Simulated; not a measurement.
# Br6C2H2, a composed functional: a self-consistent calculation at fixed positions

Program: an electronic-structure code (development build), plane waves with its own PAW datasets. The cell is a known structure type with other elements put in, at an estimated volume, with no exact symmetry. It was generated, and needn't be a real material.

## Input

Lengths are in Å, energies in eV and positions fractional. Keys for the starting density, mixing and convergence are left out.

```yaml
crystal:
  lattice:
    - [3.17438183, 5.39389981, -0.08268079]
    - [-3.1254329, 5.36563937, -0.08618329]
    - [0.0040348, -0.11232936, 7.11203775]
  atoms:
    - { symbol: Br, position: [0.711102, 0.934006, 0.986895] }
    - { symbol: Br, position: [0.064669, 0.625224, 0.513358] }
    - { symbol: Br, position: [0.353599, 0.699248, 0.994023] }
    - { symbol: Br, position: [0.305649, 0.05079, 0.499901] }
    - { symbol: Br, position: [0.955615, 0.359785, 0.01071] }
    - { symbol: Br, position: [0.652576, 0.300267, 0.513795] }
    - { symbol: C, position: [0.672798, 0.664208, 0.078084] }
    - { symbol: C, position: [0.318583, 0.342962, 0.585478] }
    - { symbol: H, position: [0.667226, 0.659631, 0.236949] }
    - { symbol: H, position: [0.348057, 0.33981, 0.734781] }
kpoints:
  mp_grid: { grid: [4, 4, 3], shift: [0.5, 0.0, 0.0] }
magnetization:
  spin_polarized: false
scf:
  occupations: { method: fermi_dirac, width: 0.0203 }
  lower_state_search: "off"
hamiltonian:
  pseudopotentials: { kind: paw }
  xc: { exchange: rpw86, correlation: lda }
basis:
  ecutwfc: 420
```

## Result

- Free energy: -17696.2409 eV per cell, -1769.6241 eV per atom (its zero depends on the PAW datasets)
- Energy extrapolated to zero smearing: -17696.2409 eV per cell
- Valence electrons: 52
- k-points at the start of the run: 24
- Spin: not polarised

Electrons near each atom are the smooth valence density's integral over a sphere (radii in Å: Br 1.40, C 1.06, H 0.66). The spheres may overlap, only waves up to 11 Å⁻¹ are summed, and the values aren't ionic charges.

| Atom | Electrons |
|---|---|
| Br 1 | 6.16 |
| Br 2 | 6.37 |
| Br 3 | 6.13 |
| Br 4 | 6.17 |
| Br 5 | 6.19 |
| Br 6 | 6.08 |
| C 7 | 4.03 |
| C 8 | 4.20 |
| H 9 | 0.84 |
| H 10 | 0.92 |

Long-wave Fourier components of the smooth valence density, as its integral over the cell times exp(-iG·r), in electrons:

| h k l | d, Å | Re | Im |
|---|---|---|---|
| 0 0 1 | 7.109 | 0.07 | 1.46 |
| 1 0 0 | 5.457 | -3.23 | -0.36 |
| 0 1 0 | 5.414 | -4.89 | 0.14 |
| 1 1 0 | 5.378 | -4.57 | -0.08 |
| 1 0 -1 | 4.360 | -3.13 | 9.45 |
| 1 1 -1 | 4.355 | 4.59 | -8.74 |
| 0 1 -1 | 4.343 | -3.04 | 9.66 |
| 1 0 1 | 4.298 | 3.91 | 8.52 |
| 0 1 1 | 4.273 | 3.35 | 9.46 |
| 1 1 1 | 4.225 | -4.83 | -8.02 |
| 0 0 2 | 3.555 | 22.7 | -5.80 |
| 1 -1 0 | 3.150 | -2.71 | 0.82 |
| 2 1 0 | 3.128 | -2.88 | 0.42 |
| 1 2 0 | 3.104 | -1.89 | -0.49 |

This state isn't known to be the ground state.
